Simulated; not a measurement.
# RhNd, r2SCAN: a self-consistent calculation at fixed positions

Program: an electronic-structure code (development build), plane waves with its own PAW datasets. The cell is a known structure type with other elements put in, at an estimated volume. It was generated, and needn't be a real material.

## Input

Lengths are in Å, energies in eV and positions fractional. Keys for the starting density, mixing and convergence are left out.

```yaml
crystal:
  lattice:
    - [3.539926, 0.0, 0.0]
    - [0.0, 3.539926, 0.0]
    - [0.0, 0.0, 3.539926]
  atoms:
    - { symbol: Rh, position: [0.0, 0.0, 0.0] }
    - { symbol: Nd, position: [0.5, 0.5, 0.5] }
kpoints:
  mp_grid: { grid: [5, 5, 5], shift: [0.5, 0.5, 0.5] }
magnetization:
  spin_polarized: false
scf:
  occupations: { method: fermi_dirac }
  lower_state_search: standard
hamiltonian:
  pseudopotentials: { kind: paw }
  xc: r2scan
basis:
  ecutwfc: 500
```

## Result

- Free energy: -13759.0528 eV per cell, -6879.5264 eV per atom (its zero depends on the PAW datasets)
- Energy extrapolated to zero smearing: -13758.8804 eV per cell
- Valence electrons: 31
- k-points at the start of the run: 63 (the crystal's symmetry wasn't imposed)
- Spin: not polarised

Electrons near each atom are the smooth valence density's integral over a sphere (radii in Å: Rh 1.40, Nd 1.40). The spheres may overlap, only waves up to 11 Å⁻¹ are summed, and the values aren't ionic charges.

| Atom | Electrons |
|---|---|
| Rh 1 | 16.20 |
| Nd 2 | 11.58 |

Long-wave Fourier components of the smooth valence density, as the integral over the cell of the density times exp(-iG·r), in electrons:

| h k l | d, Å | Re | Im |
|---|---|---|---|
| 0 0 1 | 3.540 | 4.33 | 0.00 |
| 0 1 0 | 3.540 | 4.33 | 0.00 |
| 1 0 0 | 3.540 | 4.33 | 0.00 |
| 0 1 1 | 2.503 | 14.0 | 0.00 |
| 0 1 -1 | 2.503 | 14.0 | 0.00 |
| 1 0 1 | 2.503 | 14.0 | 0.00 |
| 1 0 -1 | 2.503 | 14.0 | 0.00 |
| 1 1 0 | 2.503 | 14.0 | 0.00 |
| 1 -1 0 | 2.503 | 14.0 | 0.00 |
| 1 1 1 | 2.044 | 3.45 | 0.00 |
| 1 1 -1 | 2.044 | 3.47 | 0.00 |
| 1 -1 1 | 2.044 | 3.47 | 0.00 |
| 1 -1 -1 | 2.044 | 3.47 | 0.00 |
| 0 0 2 | 1.770 | 7.52 | 0.00 |

This state isn't known to be the ground state. Spin polarisation was switched off, and a magnetic state may lie much lower.
